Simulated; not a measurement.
# F6SCs2, PBE: a self-consistent calculation at fixed positions

Program: an electronic-structure code (development build), plane waves with its own PAW datasets. The cell is a known structure type with other elements put in, then strained and with its atoms displaced. It was generated, and needn't be a real material.

## Input

Lengths are in Å, energies in eV and positions fractional. Keys for the starting density, mixing and convergence are left out.

```yaml
crystal:
  lattice:
    - [-0.177012, 4.561366, 4.3794]
    - [4.438373, -0.07501, 4.277398]
    - [4.605037, 4.626029, -0.241674]
  atoms:
    - { symbol: F, position: [0.792568, 0.184807, 0.220092] }
    - { symbol: F, position: [0.203196, 0.795145, 0.190218] }
    - { symbol: F, position: [0.192218, 0.790573, 0.820328] }
    - { symbol: F, position: [0.819711, 0.20872, 0.768495] }
    - { symbol: F, position: [0.201723, 0.196579, 0.805556] }
    - { symbol: F, position: [0.797399, 0.832555, 0.200387] }
    - { symbol: S, position: [0.996257, 0.00023, 0.95792] }
    - { symbol: Cs, position: [0.231873, 0.2577, 0.245402] }
    - { symbol: Cs, position: [0.717361, 0.767597, 0.790041] }
kpoints:
  mp_grid: { grid: [4, 4, 4], shift: [0.5, 0.5, 0.5] }
magnetization:
  spin_polarized: false
scf:
  occupations: { method: fermi_dirac }
  lower_state_search: "off"
hamiltonian:
  pseudopotentials: { kind: paw }
  xc: pbe
basis:
  ecutwfc: 420
```

## Result

- Free energy: -17094.3330 eV per cell, -1899.3703 eV per atom (its zero depends on the PAW datasets)
- Energy extrapolated to zero smearing: -17094.3330 eV per cell
- Valence electrons: 66
- k-points at the start of the run: 32
- Spin: not polarised

Electrons near each atom are the smooth valence density's integral over a sphere (radii in Å: F 0.96, S 1.32, Cs 1.40). The spheres may overlap, only waves up to 11 Å⁻¹ are summed, and the values aren't ionic charges.

| Atom | Electrons |
|---|---|
| F 1 | 6.66 |
| F 2 | 6.66 |
| F 3 | 6.80 |
| F 4 | 6.75 |
| F 5 | 6.72 |
| F 6 | 6.75 |
| S 7 | 6.89 |
| Cs 8 | 6.70 |
| Cs 9 | 6.70 |

Long-wave Fourier components of the smooth valence density, as its integral over the cell times exp(-iG·r), in electrons:

| h k l | d, Å | Re | Im |
|---|---|---|---|
| 0 0 1 | 5.451 | 17.2 | 0.35 |
| 1 0 0 | 5.347 | 16.2 | -0.09 |
| 0 1 0 | 5.186 | 17.6 | -0.38 |
| 1 1 1 | 5.072 | 15.9 | 0.39 |
| 1 0 1 | 4.630 | 7.85 | -1.33 |
| 0 1 1 | 4.600 | 8.29 | 3.50 |
| 1 1 0 | 4.438 | 8.96 | 0.59 |
| 1 0 -1 | 3.322 | 2.18 | -2.75 |
| 1 -1 0 | 3.270 | 2.37 | 3.65 |
| 1 1 2 | 3.257 | 1.77 | -1.69 |
| 0 1 -1 | 3.254 | 2.52 | 3.88 |
| 2 1 1 | 3.155 | 2.97 | 3.12 |
| 1 2 1 | 3.079 | 3.43 | 1.04 |
| 0 1 2 | 2.833 | -3.62 | 3.27 |

This state isn't known to be the ground state.
